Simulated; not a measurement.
# Fe2N2, LDA: a self-consistent calculation at fixed positions

Program: an electronic-structure code (development build), plane waves with its own PAW datasets. The cell is a known structure type with other elements put in, at an estimated volume. It was generated, and needn't be a real material.

## Input

Lengths are in Å, energies in eV and positions fractional. Keys for the starting density, mixing and convergence are left out.

```yaml
crystal:
  lattice:
    - [4.30129433, 2.15064716, 2.15064716]
    - [2.15064716, 4.30129433, 2.15064716]
    - [2.15064716, 2.15064716, 4.30129433]
  atoms:
    - { symbol: Fe, position: [0.0, 0.0, 0.0], spin: 5.0 }
    - { symbol: Fe, position: [0.5, 0.5, 0.5], spin: 5.0 }
    - { symbol: "N", position: [0.25, 0.25, 0.25] }
    - { symbol: "N", position: [0.75, 0.75, 0.75] }
kpoints:
  mp_grid: { grid: [7, 7, 7], shift: [0.5, 0.5, 0.5] }
magnetization:
  spin_polarized: true
scf:
  occupations: { method: gaussian, width: 0.0492 }
hamiltonian:
  pseudopotentials: { kind: paw }
  xc: lda
basis:
  ecutwfc: 420
```

## Result

- Free energy: -9586.0202 eV per cell, -2396.5050 eV per atom (its zero depends on the PAW datasets)
- Energy extrapolated to zero smearing: -9586.0182 eV per cell
- Valence electrons: 42
- k-points at the start of the run: 44
- Spin: collinear
- Total spin moment of the cell: about 6.1 μB

Electrons near each atom are the smooth valence density's integral over a sphere (radii in Å: Fe 1.40, N 1.02). The spheres may overlap, only waves up to 11 Å⁻¹ are summed, and the values aren't ionic charges. The spin moments are the program's own, from other spheres that don't overlap.

| Atom | Electrons | Spin moment, μB |
|---|---|---|
| Fe 1 | 15.71 | 2.73 |
| Fe 2 | 15.71 | 2.73 |
| N 3 | 4.74 | 0.15 |
| N 4 | 4.74 | 0.15 |

Long-wave Fourier components of the smooth valence density, as its integral over the cell times exp(-iG·r), in electrons:

| h k l | d, Å | Re | Im |
|---|---|---|---|
| 1 0 1 | 2.483 | 14.5 | 0.00 |
| 0 1 1 | 2.483 | 14.5 | 0.00 |
| 1 1 0 | 2.483 | 14.5 | 0.00 |
| 2 2 2 | 2.483 | 14.5 | 0.00 |
| 1 1 2 | 2.151 | 22.4 | 0.00 |
| 1 2 1 | 2.151 | 22.4 | 0.00 |
| 2 1 1 | 2.151 | 22.4 | 0.00 |
| 0 1 -1 | 1.521 | 14.2 | 0.00 |
| 1 0 -1 | 1.521 | 14.2 | 0.00 |
| 1 -1 0 | 1.521 | 14.2 | 0.00 |
| 2 3 3 | 1.521 | 14.2 | 0.00 |
| 3 2 3 | 1.521 | 14.2 | 0.00 |
| 3 3 2 | 1.521 | 14.2 | 0.00 |
| 0 0 2 | 1.297 | 8.10 | 0.00 |

This state isn't known to be the ground state.
